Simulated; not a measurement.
# Sc2Fe2O6, a composed functional: a self-consistent calculation at fixed positions

Program: an electronic-structure code (development build), plane waves with its own PAW datasets. The cell is strained, with displaced atoms. It was generated, and needn't be a real material.

## Input

Lengths are in Å, energies in eV and positions fractional. Keys for the starting density, mixing and convergence are left out.

```yaml
crystal:
  lattice:
    - [2.587829, 4.50977, -0.001259]
    - [-2.585804, 4.5086, -0.019618]
    - [0.015736, -3.016894, 4.636907]
  atoms:
    - { symbol: Sc, position: [0.230832, 0.17426, 0.611243] }
    - { symbol: Sc, position: [0.740738, 0.690895, 0.128924] }
    - { symbol: Fe, position: [0.028908, 0.980352, 0.976319] }
    - { symbol: Fe, position: [0.487789, 0.472752, 0.506173] }
    - { symbol: O, position: [0.092423, 0.420873, 0.308896] }
    - { symbol: O, position: [0.789592, 0.066323, 0.276248] }
    - { symbol: O, position: [0.369707, 0.798369, 0.306723] }
    - { symbol: O, position: [0.26463, 0.936754, 0.800892] }
    - { symbol: O, position: [0.878813, 0.645091, 0.806196] }
    - { symbol: O, position: [0.617229, 0.29931, 0.855508] }
kpoints:
  mp_grid: { grid: [4, 4, 4], shift: [0.0, 0.0, 0.5] }
magnetization:
  spin_polarized: false
scf:
  occupations: { method: fermi_dirac }
  lower_state_search: "off"
hamiltonian:
  pseudopotentials: { kind: paw }
  xc: { exchange: { pbe: 0.27, rpbe: 0.73 }, correlation: lda }
basis:
  ecutwfc: 420
```

## Result

- Free energy: -16810.4485 eV per cell, -1681.0449 eV per atom (its zero depends on the PAW datasets)
- Energy extrapolated to zero smearing: -16810.2729 eV per cell
- Valence electrons: 90
- k-points at the start of the run: 32
- Spin: not polarised

Electrons near each atom are the smooth valence density's integral over a sphere (radii in Å: Sc 1.40, Fe 1.40, O 0.95). The spheres may overlap, only waves up to 11 Å⁻¹ are summed, and the values aren't ionic charges.

| Atom | Electrons |
|---|---|
| Sc 1 | 10.35 |
| Sc 2 | 10.75 |
| Fe 3 | 16.35 |
| Fe 4 | 15.65 |
| O 5 | 5.82 |
| O 6 | 5.76 |
| O 7 | 5.73 |
| O 8 | 5.82 |
| O 9 | 5.71 |
| O 10 | 5.73 |

Long-wave Fourier components of the smooth valence density, as the integral over the cell of the density times exp(-iG·r), in electrons:

| h k l | d, Å | Re | Im |
|---|---|---|---|
| 0 0 1 | 4.630 | 1.37 | 0.81 |
| 1 1 -1 | 4.295 | -0.41 | -4.67 |
| 1 0 0 | 4.276 | 1.81 | -2.97 |
| 0 1 0 | 4.259 | 2.60 | 1.30 |
| 0 1 -1 | 3.783 | 12.4 | 8.14 |
| 1 1 0 | 3.774 | 13.3 | -6.41 |
| 1 0 -1 | 3.763 | 13.9 | 12.4 |
| 1 1 -2 | 2.757 | 24.7 | -10.3 |
| 1 0 1 | 2.752 | 25.3 | 10.5 |
| 0 1 1 | 2.735 | 23.2 | 12.9 |
| 2 1 -1 | 2.600 | 19.6 | -4.09 |
| 1 2 -1 | 2.599 | 15.7 | 4.94 |
| 1 -1 0 | 2.587 | 21.3 | -9.76 |
| 0 1 -2 | 2.371 | -2.15 | -6.27 |

This state isn't known to be the ground state. Spin polarisation was switched off, and a magnetic state may lie much lower.
